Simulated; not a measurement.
# Mg2K2P2, a composed functional: a self-consistent calculation at fixed positions

Program: an electronic-structure code (development build), plane waves with its own PAW datasets. The cell is a known structure type with other elements put in, then strained and with its atoms displaced. It was generated, and needn't be a real material.

## Input

Lengths are in Å, energies in eV and positions fractional. Keys for the starting density, mixing and convergence are left out.

```yaml
crystal:
  lattice:
    - [4.703288, -0.011552, -0.008439]
    - [-0.011552, 4.717114, 0.00462]
    - [-0.013622, 0.007458, 7.592244]
  atoms:
    - { symbol: Mg, position: [0.964263, 0.024182, 0.022761] }
    - { symbol: Mg, position: [0.536554, 0.532728, 0.993523] }
    - { symbol: K, position: [0.587795, 0.960008, 0.662144] }
    - { symbol: K, position: [0.937661, 0.52043, 0.360898] }
    - { symbol: P, position: [0.474666, 0.013674, 0.244398] }
    - { symbol: P, position: [0.948748, 0.484289, 0.777847] }
kpoints:
  mp_grid: { grid: [2, 2, 2], shift: [0, 0, 0] }
magnetization:
  spin_polarized: false
scf:
  occupations: { method: fermi_dirac, width: 0.024 }
hamiltonian:
  pseudopotentials: { kind: paw }
  xc: { preset: r2scan0, exx: 0.301 }
basis:
  ecutwfc: 500
```

## Result

The hybrid ran on the mesh above. Its free energy and density were then corrected to a 4×4×3 mesh, by adding the change that an r2SCAN run showed between the two meshes.

- Free energy: -8457.7925 eV per cell, -1409.6321 eV per atom (its zero depends on the PAW datasets)
- Valence electrons: 48
- k-points at the start of the run: 8
- Spin: not polarised

Electrons near each atom are the smooth valence density's integral over a sphere (radii in Å: Mg 1.40, K 1.40, P 1.39). The spheres may overlap, only waves up to 11 Å⁻¹ are summed, and the values aren't ionic charges.

| Atom | Electrons |
|---|---|
| Mg 1 | 8.74 |
| Mg 2 | 8.79 |
| K 3 | 7.89 |
| K 4 | 7.85 |
| P 5 | 4.26 |
| P 6 | 4.36 |

Long-wave Fourier components of the smooth valence density, as the integral over the cell of the density times exp(-iG·r), in electrons:

| h k l | d, Å | Re | Im |
|---|---|---|---|
| 0 0 1 | 7.592 | 10.0 | -0.33 |
| 0 1 0 | 4.717 | -0.10 | 2.33 |
| 1 0 0 | 4.703 | 0.35 | 10.5 |
| 0 1 1 | 4.010 | -0.50 | 1.50 |
| 1 0 -1 | 4.005 | 1.66 | 5.01 |
| 0 1 -1 | 4.003 | 1.29 | -3.43 |
| 1 0 1 | 3.992 | -2.78 | -4.04 |
| 0 0 2 | 3.796 | 5.85 | -0.22 |
| 1 -1 0 | 3.339 | 1.20 | 2.68 |
| 1 1 0 | 3.322 | -0.83 | -3.48 |
| 1 -1 -1 | 3.061 | 22.7 | 2.27 |
| 1 -1 1 | 3.052 | 13.3 | 1.74 |
| 1 1 -1 | 3.045 | 20.2 | -1.62 |
| 1 1 1 | 3.042 | 17.3 | -3.53 |

This state isn't known to be the ground state.
